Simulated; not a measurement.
# SbF6Cs, r2SCAN: a self-consistent calculation at fixed positions

Program: an electronic-structure code (development build), plane waves with its own PAW datasets. The cell is a known structure type with other elements put in, then strained and with its atoms displaced. It was generated, and needn't be a real material.

## Input

Lengths are in Å, energies in eV and positions fractional. Keys for the starting density, mixing and convergence are left out.

```yaml
crystal:
  lattice:
    - [-0.001896, 4.302935, 4.299255]
    - [4.30548, -0.00105, 4.298409]
    - [4.309833, 4.306442, -0.005403]
  atoms:
    - { symbol: Sb, position: [0.002239, 0.006838, 0.987996] }
    - { symbol: F, position: [0.789116, 0.182686, 0.215407] }
    - { symbol: F, position: [0.218838, 0.8238, 0.19811] }
    - { symbol: F, position: [0.229494, 0.743957, 0.788083] }
    - { symbol: F, position: [0.819002, 0.227027, 0.742424] }
    - { symbol: F, position: [0.2656, 0.174708, 0.741019] }
    - { symbol: F, position: [0.80448, 0.791227, 0.217998] }
    - { symbol: Cs, position: [0.563006, 0.489017, 0.462762] }
kpoints:
  mp_grid: { grid: [4, 4, 4], shift: [0.5, 0.5, 0.5] }
magnetization:
  spin_polarized: false
scf:
  occupations: { method: fermi_dirac }
  lower_state_search: "off"
hamiltonian:
  pseudopotentials: { kind: paw }
  xc: r2scan
basis:
  ecutwfc: 500
```

## Result

- Free energy: -17044.8248 eV per cell, -2130.6031 eV per atom (its zero depends on the PAW datasets)
- Energy extrapolated to zero smearing: -17044.8248 eV per cell
- Valence electrons: 66
- k-points at the start of the run: 32
- Spin: not polarised

Electrons near each atom are the smooth valence density's integral over a sphere (radii in Å: Sb 1.40, F 0.96, Cs 1.40). The spheres may overlap, only waves up to 11 Å⁻¹ are summed, and the values aren't ionic charges.

| Atom | Electrons |
|---|---|
| Sb 1 | 15.00 |
| F 2 | 6.91 |
| F 3 | 6.82 |
| F 4 | 6.75 |
| F 5 | 6.83 |
| F 6 | 6.79 |
| F 7 | 6.89 |
| Cs 8 | 6.90 |

Long-wave Fourier components of the smooth valence density, as its integral over the cell times exp(-iG·r), in electrons:

| h k l | d, Å | Re | Im |
|---|---|---|---|
| 0 0 1 | 4.976 | 11.3 | -0.04 |
| 1 0 0 | 4.971 | 14.0 | 0.96 |
| 0 1 0 | 4.970 | 16.5 | -0.35 |
| 1 1 1 | 4.968 | 15.8 | 1.11 |
| 0 1 1 | 4.309 | 28.6 | 2.59 |
| 1 0 1 | 4.305 | 29.6 | -2.98 |
| 1 1 0 | 4.301 | 29.1 | -2.32 |
| 1 0 -1 | 3.046 | 1.23 | -1.71 |
| 1 1 2 | 3.046 | 1.72 | 0.29 |
| 1 -1 0 | 3.045 | 2.85 | -2.06 |
| 0 1 -1 | 3.045 | 3.07 | 4.72 |
| 1 2 1 | 3.042 | 5.37 | -7.83 |
| 2 1 1 | 3.041 | 3.52 | 3.72 |
| 0 1 2 | 2.599 | -2.42 | -2.38 |

This state isn't known to be the ground state.
